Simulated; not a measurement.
# La4Si4, r2SCAN: a self-consistent calculation at fixed positions

Program: an electronic-structure code (development build), plane waves with its own PAW datasets. The cell matches entry 2310388 of the Crystallography Open Database, at 1.034 times its volume per atom.

## Input

Lengths are in Å, energies in eV and positions fractional. Keys for the starting density, mixing and convergence are left out.

```yaml
crystal:
  lattice:
    - [8.47332257, 0.0, 0.0]
    - [0.0, 4.03443402, 0.0]
    - [0.0, 0.0, 6.0870408]
  atoms:
    - { symbol: La, position: [0.1801, 0.25, 0.1136] }
    - { symbol: La, position: [0.3199, 0.75, 0.6136] }
    - { symbol: La, position: [0.6801, 0.25, 0.3864] }
    - { symbol: La, position: [0.8199, 0.75, 0.8864] }
    - { symbol: Si, position: [0.0303, 0.25, 0.6087] }
    - { symbol: Si, position: [0.4697, 0.75, 0.1087] }
    - { symbol: Si, position: [0.5303, 0.25, 0.8913] }
    - { symbol: Si, position: [0.9697, 0.75, 0.3913] }
kpoints:
  mp_grid: { grid: [2, 5, 3], shift: [0.0, 0.0, 0.5] }
magnetization:
  spin_polarized: false
scf:
  occupations: { method: gaussian, width: 0.0174 }
  lower_state_search: "off"
hamiltonian:
  pseudopotentials: { kind: paw }
  xc: r2scan
basis:
  ecutwfc: 500
```

## Result

- Free energy: -27621.2891 eV per cell, -3452.6611 eV per atom (its zero depends on the PAW datasets)
- Energy extrapolated to zero smearing: -27621.2880 eV per cell
- Valence electrons: 60
- k-points at the start of the run: 12
- Spin: not polarised

Electrons near each atom are the smooth valence density's integral over a sphere (radii in Å: La 1.40, Si 1.40). The spheres may overlap, only waves up to 11 Å⁻¹ are summed, and the values aren't ionic charges.

| Atom | Electrons |
|---|---|
| La 1 | 8.21 |
| La 2 | 8.21 |
| La 3 | 8.21 |
| La 4 | 8.21 |
| Si 5 | 3.38 |
| Si 6 | 3.38 |
| Si 7 | 3.38 |
| Si 8 | 3.38 |

Long-wave Fourier components of the smooth valence density, as its integral over the cell times exp(-iG·r), in electrons:

| h k l | d, Å | Re | Im |
|---|---|---|---|
| 1 0 1 | 4.944 | 1.44 | 0.00 |
| 1 0 -1 | 4.944 | 1.44 | 0.00 |
| 2 0 0 | 4.237 | -8.07 | 0.00 |
| 2 0 1 | 3.477 | -8.57 | 0.00 |
| 2 0 -1 | 3.477 | 8.57 | 0.00 |
| 0 1 1 | 3.363 | -8.52 | 0.00 |
| 0 1 -1 | 3.363 | 8.52 | 0.00 |
| 1 1 1 | 3.126 | -10.8 | 0.00 |
| 1 1 -1 | 3.126 | -10.8 | 0.00 |
| 1 -1 1 | 3.126 | 10.8 | 0.00 |
| 1 -1 -1 | 3.126 | 10.8 | 0.00 |
| 0 0 2 | 3.043 | 2.94 | 0.00 |
| 2 1 0 | 2.922 | -13.1 | 0.00 |
| 2 -1 0 | 2.922 | 13.1 | 0.00 |

This state isn't known to be the ground state.
